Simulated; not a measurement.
# La4Fe4As4O4, PBE: a self-consistent calculation at fixed positions

Program: an electronic-structure code (development build), plane waves with its own PAW datasets. The cell matches entry 4107570 of the Crystallography Open Database, at 0.993 times its volume per atom.

## Input

Lengths are in Å, energies in eV and positions fractional. Keys for the starting density, mixing and convergence are left out.

```yaml
crystal:
  lattice:
    - [4.02550204, 4.02550204, 0.0]
    - [0.0, 4.02550204, 8.71961172]
    - [4.02550204, 0.0, 8.71961172]
  atoms:
    - { symbol: La, position: [0.17923, 0.07077, 0.07077] }
    - { symbol: La, position: [0.67923, 0.57077, 0.57077] }
    - { symbol: La, position: [0.32077, 0.42923, 0.42923] }
    - { symbol: La, position: [0.82077, 0.92923, 0.92923] }
    - { symbol: Fe, position: [0.25, 0.0, 0.5] }
    - { symbol: Fe, position: [0.75, 0.5, 0.0] }
    - { symbol: Fe, position: [0.25, 0.5, 0.0] }
    - { symbol: Fe, position: [0.75, 0.0, 0.5] }
    - { symbol: As, position: [0.4244, 0.8256, 0.8256] }
    - { symbol: As, position: [0.9244, 0.3256, 0.3256] }
    - { symbol: As, position: [0.0756, 0.6744, 0.6744] }
    - { symbol: As, position: [0.5756, 0.1744, 0.1744] }
    - { symbol: O, position: [0.0, 0.25, 0.75] }
    - { symbol: O, position: [0.5, 0.75, 0.25] }
    - { symbol: O, position: [0.0, 0.75, 0.25] }
    - { symbol: O, position: [0.5, 0.25, 0.75] }
kpoints:
  mp_grid: { grid: [4, 4, 4], shift: [0.0, 0.0, 0.0] }
magnetization:
  spin_polarized: true
scf:
  occupations: { method: fermi_dirac }
hamiltonian:
  pseudopotentials: { kind: paw }
  xc: pbe
basis:
  ecutwfc: 420
```

## Result

- Free energy: -64635.8910 eV per cell, -4039.7432 eV per atom (its zero depends on the PAW datasets)
- Energy extrapolated to zero smearing: -64635.8201 eV per cell
- Valence electrons: 192
- k-points at the start of the run: 36 (the crystal's symmetry wasn't imposed)
- Spin: collinear
- Total spin moment of the cell: about 0.0 μB

Electrons near each atom are the smooth valence density's integral over a sphere (radii in Å: La 1.40, Fe 1.40, As 1.40, O 0.95). The spheres may overlap, only waves up to 11 Å⁻¹ are summed, and the values aren't ionic charges. The spin moments are the program's own, from other spheres that don't overlap.

| Atom | Electrons | Spin moment, μB |
|---|---|---|
| La 1 | 8.32 | 0.00 |
| La 2 | 8.32 | 0.00 |
| La 3 | 8.32 | 0.00 |
| La 4 | 8.32 | 0.00 |
| Fe 5 | 15.74 | 2.08 |
| Fe 6 | 15.74 | -2.08 |
| Fe 7 | 15.74 | 2.08 |
| Fe 8 | 15.74 | -2.08 |
| As 9 | 14.34 | 0.00 |
| As 10 | 14.34 | 0.00 |
| As 11 | 14.34 | 0.00 |
| As 12 | 14.34 | 0.00 |
| O 13 | 5.72 | 0.00 |
| O 14 | 5.72 | 0.00 |
| O 15 | 5.72 | 0.00 |
| O 16 | 5.72 | 0.00 |

Long-wave Fourier components of the smooth valence density, as its integral over the cell times exp(-iG·r), in electrons:

| h k l | d, Å | Re | Im |
|---|---|---|---|
| 0 1 1 | 8.720 | -46.8 | 0.00 |
| 0 2 2 | 4.360 | 54.1 | 0.00 |
| 1 0 -1 | 3.655 | -20.1 | 0.00 |
| 1 1 2 | 3.655 | 20.1 | 0.00 |
| 1 -1 0 | 3.655 | -20.1 | 0.00 |
| 1 2 1 | 3.655 | 20.1 | 0.00 |
| 1 2 3 | 2.958 | -53.2 | 0.00 |
| 1 3 2 | 2.958 | -53.2 | 0.00 |
| 1 -1 -2 | 2.958 | 53.2 | 0.00 |
| 1 -2 -1 | 2.958 | 53.2 | 0.00 |
| 0 3 3 | 2.906 | -2.71 | 0.00 |
| 0 1 -1 | 2.846 | -8.27 | 0.00 |
| 2 1 1 | 2.846 | 8.25 | 0.00 |
| 0 0 2 | 2.706 | 12.6 | 0.00 |

This state isn't known to be the ground state.
